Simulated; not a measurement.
# SrFeO2, PBE +U: a self-consistent calculation at fixed positions

Program: an electronic-structure code (development build), plane waves with its own PAW datasets. The cell is strained, with displaced atoms. It was generated, and needn't be a real material.

## Input

Lengths are in Å, energies in eV and positions fractional. Keys for the starting density, mixing and convergence are left out.

```yaml
crystal:
  lattice:
    - [3.957801, 0.023823, 0.000325]
    - [0.023823, 3.908893, -0.028635]
    - [0.000283, -0.024931, 3.418128]
  atoms:
    - { symbol: Sr, position: [0.495299, 0.505918, 0.526543] }
    - { symbol: Fe, position: [0.974298, 0.028367, 0.007634] }
    - { symbol: O, position: [0.507632, 0.996705, 0.982226] }
    - { symbol: O, position: [0.025433, 0.465334, 0.987847] }
kpoints:
  mp_grid: { grid: [5, 5, 5], shift: [0.5, 0.5, 0.5] }
magnetization:
  spin_polarized: true
scf:
  occupations: { method: fermi_dirac }
hamiltonian:
  pseudopotentials: { kind: paw }
  xc: pbe
  hubbard:
    projectors: all-electron-ortho-atomic
    sites: [{ species: Fe, l: d, u_eff: 5.88 }]
basis:
  ecutwfc: 420
```

## Result

- Free energy: -9159.4984 eV per cell, -2289.8746 eV per atom (its zero depends on the PAW datasets)
- Energy extrapolated to zero smearing: -9159.4955 eV per cell
- Valence electrons: 38
- k-points at the start of the run: 63
- Spin: collinear
- Total spin moment of the cell: about 4.0 μB

Electrons near each atom are the smooth valence density's integral over a sphere (radii in Å: Sr 1.40, Fe 1.40, O 0.95). The spheres may overlap, only waves up to 11 Å⁻¹ are summed, and the values aren't ionic charges. The spin moments are the program's own, from other spheres that don't overlap.

| Atom | Electrons | Spin moment, μB |
|---|---|---|
| Sr 1 | 8.19 | 0.00 |
| Fe 2 | 16.29 | 3.04 |
| O 3 | 5.75 | 0.11 |
| O 4 | 5.80 | 0.11 |

Eigenvalues of the Hubbard occupation matrices (spin up; spin down):

- Fe 2 3d: 0.95 0.98 1.00 1.00 1.00; 0.04 0.06 0.10 0.20 0.91

Long-wave Fourier components of the smooth valence density, as its integral over the cell times exp(-iG·r), in electrons:

| h k l | d, Å | Re | Im |
|---|---|---|---|
| 1 0 0 | 3.958 | 6.40 | 1.32 |
| 0 1 0 | 3.908 | 6.57 | -3.08 |
| 0 0 1 | 3.418 | 16.5 | 1.25 |
| 1 1 0 | 2.798 | 6.48 | -0.36 |
| 1 -1 0 | 2.764 | 6.11 | 5.83 |
| 0 1 -1 | 2.592 | 14.0 | -1.79 |
| 1 0 1 | 2.587 | 14.0 | 0.05 |
| 1 0 -1 | 2.586 | 13.7 | 2.57 |
| 0 1 1 | 2.554 | 13.7 | -3.66 |
| 1 1 -1 | 2.176 | -0.49 | 0.39 |
| 1 -1 1 | 2.160 | -0.71 | 3.72 |
| 1 1 1 | 2.154 | -0.42 | -0.84 |
| 1 -1 -1 | 2.138 | -0.64 | 4.81 |
| 2 0 0 | 1.979 | 16.1 | 1.58 |

This state isn't known to be the ground state.
